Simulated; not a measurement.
# Cs3Hg3N9O18, r2SCAN: a self-consistent calculation at fixed positions

Program: an electronic-structure code (development build), plane waves with its own PAW datasets. The cell is a slab in vacuum. It was generated, and needn't be a real material.

## Input

Lengths are in Å, energies in eV and positions fractional. Keys for the starting density, mixing and convergence are left out.

```yaml
crystal:
  lattice:
    - [5.368995, 0.0, 0.0]
    - [0.131281, 5.449948, 0.0]
    - [0.0, 0.0, 23.530298]
  atoms:
    - { symbol: Cs, position: [0.978505, 0.990786, 0.145077] }
    - { symbol: Cs, position: [0.985391, 0.992156, 0.374637] }
    - { symbol: Cs, position: [0.970388, 0.986013, 0.604313] }
    - { symbol: Hg, position: [0.497236, 0.508945, 0.031204] }
    - { symbol: Hg, position: [0.489635, 0.488864, 0.259045] }
    - { symbol: Hg, position: [0.47198, 0.480328, 0.489925] }
    - { symbol: "N", position: [0.493493, 0.504488, 0.144867] }
    - { symbol: "N", position: [0.470143, 0.491205, 0.374163] }
    - { symbol: "N", position: [0.466521, 0.483395, 0.604453] }
    - { symbol: "N", position: [0.002638, 0.501752, 0.030364] }
    - { symbol: "N", position: [0.988073, 0.488474, 0.260468] }
    - { symbol: "N", position: [0.972492, 0.482027, 0.489713] }
    - { symbol: "N", position: [0.505036, 0.001461, 0.028984] }
    - { symbol: "N", position: [0.487814, 0.988666, 0.25839] }
    - { symbol: "N", position: [0.470306, 0.98954, 0.489228] }
    - { symbol: O, position: [0.230527, 0.492709, 0.146065] }
    - { symbol: O, position: [0.221474, 0.492985, 0.374892] }
    - { symbol: O, position: [0.209591, 0.484268, 0.604666] }
    - { symbol: O, position: [0.755633, 0.494193, 0.143791] }
    - { symbol: O, position: [0.747302, 0.493775, 0.374003] }
    - { symbol: O, position: [0.729984, 0.486587, 0.60471] }
    - { symbol: O, position: [0.991201, 0.238069, 0.030158] }
    - { symbol: O, position: [0.981439, 0.224423, 0.259748] }
    - { symbol: O, position: [0.976261, 0.225174, 0.48818] }
    - { symbol: O, position: [0.995875, 0.76021, 0.029861] }
    - { symbol: O, position: [0.989323, 0.751218, 0.259775] }
    - { symbol: O, position: [0.973812, 0.750576, 0.488526] }
    - { symbol: O, position: [0.486838, 0.988858, 0.199122] }
    - { symbol: O, position: [0.480254, 0.986644, 0.430293] }
    - { symbol: O, position: [0.464476, 0.977311, 0.66005] }
    - { symbol: O, position: [0.499439, 0.000644, 0.08924] }
    - { symbol: O, position: [0.489496, 0.989228, 0.320929] }
    - { symbol: O, position: [0.470349, 0.989288, 0.551876] }
kpoints:
  mp_grid: { grid: [4, 4, 1], shift: [0.5, 0.5, 0.0] }
magnetization:
  spin_polarized: false
scf:
  occupations: { method: fermi_dirac, width: 0.1098 }
  lower_state_search: "off"
hamiltonian:
  pseudopotentials: { kind: paw }
  xc: r2scan
basis:
  ecutwfc: 500
```

## Result

- Free energy: -72160.6865 eV per cell, -2186.6875 eV per atom (its zero depends on the PAW datasets)
- Energy extrapolated to zero smearing: -72159.8663 eV per cell
- Valence electrons: 240
- k-points at the start of the run: 8
- Spin: not polarised

Electrons near each atom are the smooth valence density's integral over a sphere (radii in Å: Cs 1.40, Hg 1.40, N 1.02, O 0.95). The spheres may overlap, only waves up to 11 Å⁻¹ are summed, and the values aren't ionic charges.

| Atom | Electrons |
|---|---|
| Cs 1 | 6.73 |
| Cs 2 | 6.73 |
| Cs 3 | 6.71 |
| Hg 4 | 18.42 |
| Hg 5 | 18.46 |
| Hg 6 | 18.47 |
| N 7 | 5.02 |
| N 8 | 5.06 |
| N 9 | 4.99 |
| N 10 | 4.96 |
| N 11 | 4.92 |
| N 12 | 4.94 |
| N 13 | 4.58 |
| N 14 | 4.94 |
| N 15 | 4.95 |
| O 16 | 5.54 |
| O 17 | 5.67 |
| O 18 | 5.56 |
| O 19 | 5.56 |
| O 20 | 5.45 |
| O 21 | 5.51 |
| O 22 | 5.48 |
| O 23 | 5.52 |
| O 24 | 5.57 |
| O 25 | 5.52 |
| O 26 | 5.53 |
| O 27 | 5.49 |
| O 28 | 5.57 |
| O 29 | 5.60 |
| O 30 | 5.25 |
| O 31 | 5.59 |
| O 32 | 5.48 |
| O 33 | 5.44 |

Long-wave Fourier components of the smooth valence density, as the integral over the cell of the density times exp(-iG·r), in electrons:

| h k l | d, Å | Re | Im |
|---|---|---|---|
| 0 0 1 | 23.530 | -35.7 | -84.9 |
| 0 0 2 | 11.765 | 37.6 | -36.9 |
| 0 0 3 | 7.843 | 7.15 | 4.07 |
| 0 0 4 | 5.883 | 32.6 | -25.1 |
| 0 1 0 | 5.450 | -42.0 | -1.25 |
| 1 0 0 | 5.367 | -42.7 | -4.00 |
| 0 1 1 | 5.309 | -0.82 | 22.3 |
| 0 1 -1 | 5.309 | 0.59 | -16.4 |
| 1 0 1 | 5.233 | 6.96 | 17.8 |
| 1 0 -1 | 5.233 | 6.19 | -9.86 |
| 0 1 2 | 4.945 | -13.4 | 1.94 |
| 0 1 -2 | 4.945 | -15.1 | -3.35 |
| 1 0 2 | 4.883 | -5.18 | 6.06 |
| 1 0 -2 | 4.883 | -5.35 | -8.20 |

This state isn't known to be the ground state.
